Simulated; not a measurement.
# Cl2Sr2F2, B3LYP: a self-consistent calculation at fixed positions

Program: an electronic-structure code (development build), plane waves with its own PAW datasets. The cell is a crystal's, with a point defect. It was generated, and needn't be a real material.

## Input

Lengths are in Å, energies in eV and positions fractional. Keys for the starting density, mixing and convergence are left out.

```yaml
crystal:
  lattice:
    - [4.25978, 0.001248, -0.004291]
    - [0.001248, 4.250768, -9.1e-05]
    - [-0.007236, -0.000153, 7.164626]
  atoms:
    - { symbol: Cl, position: [0.248424, 0.240895, 0.203961] }
    - { symbol: Sr, position: [0.75378, 0.663287, 0.769807] }
    - { symbol: F, position: [0.766021, 0.249497, 0.985337] }
    - { symbol: F, position: [0.334392, 0.717859, 0.005043] }
    - { symbol: Cl, position: [0.231452, 0.263245, 0.614635] }
    - { symbol: Sr, position: [0.792219, 0.717035, 0.350842] }
kpoints:
  mp_grid: { grid: [3, 3, 2], shift: [0, 0, 0] }
magnetization:
  spin_polarized: false
scf:
  occupations: { method: fermi_dirac }
hamiltonian:
  pseudopotentials: { kind: paw }
  xc: b3lyp
total_charge: 2
basis:
  ecutwfc: 420
```

## Result

The hybrid ran on the mesh above. Its free energy and density were then corrected to a 4×4×3 mesh, by adding the change that a BLYP run showed between the two meshes.

- Free energy: -10920.6017 eV per cell, -1820.1003 eV per atom (its zero depends on the PAW datasets)
- Valence electrons: 46
- k-points at the start of the run: 10
- Spin: not polarised

Electrons near each atom are the smooth valence density's integral over a sphere (radii in Å: Cl 1.28, Sr 1.40, F 0.96). The spheres may overlap, only waves up to 11 Å⁻¹ are summed, and the values aren't ionic charges.

| Atom | Electrons |
|---|---|
| Cl 1 | 5.78 |
| Sr 2 | 7.92 |
| F 3 | 6.57 |
| F 4 | 6.54 |
| Cl 5 | 6.04 |
| Sr 6 | 7.80 |

Long-wave Fourier components of the smooth valence density, as its integral over the cell times exp(-iG·r), in electrons:

| h k l | d, Å | Re | Im |
|---|---|---|---|
| 0 0 1 | 7.165 | 6.98 | 0.24 |
| 1 0 0 | 4.260 | -0.07 | 3.52 |
| 0 1 0 | 4.251 | -6.03 | 1.65 |
| 1 0 -1 | 3.665 | -0.50 | 1.06 |
| 1 0 1 | 3.658 | -6.91 | -0.16 |
| 0 1 -1 | 3.656 | 0.43 | 1.81 |
| 0 1 1 | 3.656 | -1.29 | -3.01 |
| 0 0 2 | 3.582 | 1.73 | 0.81 |
| 1 1 0 | 3.010 | -4.72 | -4.71 |
| 1 -1 0 | 3.008 | 5.16 | 0.21 |
| 1 1 -1 | 2.776 | 11.7 | -3.46 |
| 1 -1 -1 | 2.775 | -12.7 | 5.06 |
| 1 1 1 | 2.773 | 16.0 | -1.76 |
| 1 -1 1 | 2.772 | -12.1 | 3.69 |

This state isn't known to be the ground state.
